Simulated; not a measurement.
# SnOYb3, PBE +U: a self-consistent calculation at fixed positions

Program: an electronic-structure code (development build), plane waves with its own PAW datasets. The cell is strained, with displaced atoms. It was generated, and needn't be a real material.

## Input

Lengths are in Å, energies in eV and positions fractional. Keys for the starting density, mixing and convergence are left out.

```yaml
crystal:
  lattice:
    - [4.73728, -0.032001, -0.037542]
    - [-0.032001, 4.911943, -0.011358]
    - [-0.037542, -0.011358, 4.805423]
  atoms:
    - { symbol: Sn, position: [0.015424, 0.029291, 0.978013] }
    - { symbol: O, position: [0.458247, 0.521762, 0.495733] }
    - { symbol: Yb, position: [0.950547, 0.485914, 0.484901], spin: 1, spin_axis: [-0.14566, -0.18339, 0.97219] }
    - { symbol: Yb, position: [0.501184, 0.027556, 0.489442], spin: 1, spin_axis: [0.76225, 0.26473, 0.59067] }
    - { symbol: Yb, position: [0.506147, 0.483133, 0.958376], spin: 1, spin_axis: [-0.37115, -0.92652, 0.06175] }
kpoints:
  mp_grid: { grid: [4, 4, 4], shift: [0.5, 0.0, 0.0] }
magnetization:
  noncollinear: true
  spin_orbit: false
scf:
  occupations: { method: fermi_dirac }
hamiltonian:
  pseudopotentials: { kind: paw }
  xc: pbe
  hubbard:
    sites: [{ species: Yb, l: f, u_eff: 5.46 }]
    projectors: all-electron-ortho-atomic
basis:
  ecutwfc: 420
```

## Result

- Free energy: -47980.2150 eV per cell, -9596.0430 eV per atom (its zero depends on the PAW datasets)
- Energy extrapolated to zero smearing: -47980.2094 eV per cell
- Valence electrons: 92
- k-points at the start of the run: 64
- Spin: spinor wavefunctions, with every site's spin moment under 0.01 μB

Electrons near each atom are the smooth valence density's integral over a sphere (radii in Å: Sn 1.40, O 0.95, Yb 1.40). The spheres may overlap, only waves up to 11 Å⁻¹ are summed, and the values aren't ionic charges.

| Atom | Electrons |
|---|---|
| Sn 1 | 12.36 |
| O 2 | 5.68 |
| Yb 3 | 22.24 |
| Yb 4 | 22.19 |
| Yb 5 | 22.25 |

Eigenvalues of the Hubbard occupation matrices (spin and orbital together):

- Yb 3 4f: 0.99 0.99 0.99 0.99 0.99 0.99 0.99 0.99 0.99 0.99 1.00 1.00 1.00 1.00
- Yb 4 4f: 0.99 0.99 0.99 0.99 0.99 0.99 0.99 0.99 0.99 0.99 0.99 0.99 1.00 1.00
- Yb 5 4f: 0.99 0.99 0.99 0.99 0.99 0.99 0.99 0.99 0.99 0.99 0.99 0.99 1.00 1.00

Long-wave Fourier components of the smooth valence density, as its integral over the cell times exp(-iG·r), in electrons:

| h k l | d, Å | Re | Im |
|---|---|---|---|
| 0 1 0 | 4.912 | -14.8 | -8.83 |
| 0 0 1 | 4.805 | -15.1 | 3.40 |
| 1 0 0 | 4.737 | -15.2 | 4.63 |
| 0 1 -1 | 3.443 | -3.57 | 3.18 |
| 1 -1 0 | 3.432 | -3.69 | -6.72 |
| 0 1 1 | 3.426 | -2.80 | -2.22 |
| 1 0 -1 | 3.400 | -3.00 | -0.83 |
| 1 1 0 | 3.387 | -2.53 | -4.41 |
| 1 0 1 | 3.347 | -2.20 | -8.05 |
| 1 -1 -1 | 2.804 | 49.7 | -4.66 |
| 1 1 -1 | 2.788 | 48.6 | -5.70 |
| 1 -1 1 | 2.782 | 49.5 | 10.3 |
| 1 1 1 | 2.749 | 47.4 | 9.00 |
| 0 2 0 | 2.456 | 52.0 | -2.77 |

This state isn't known to be the ground state.
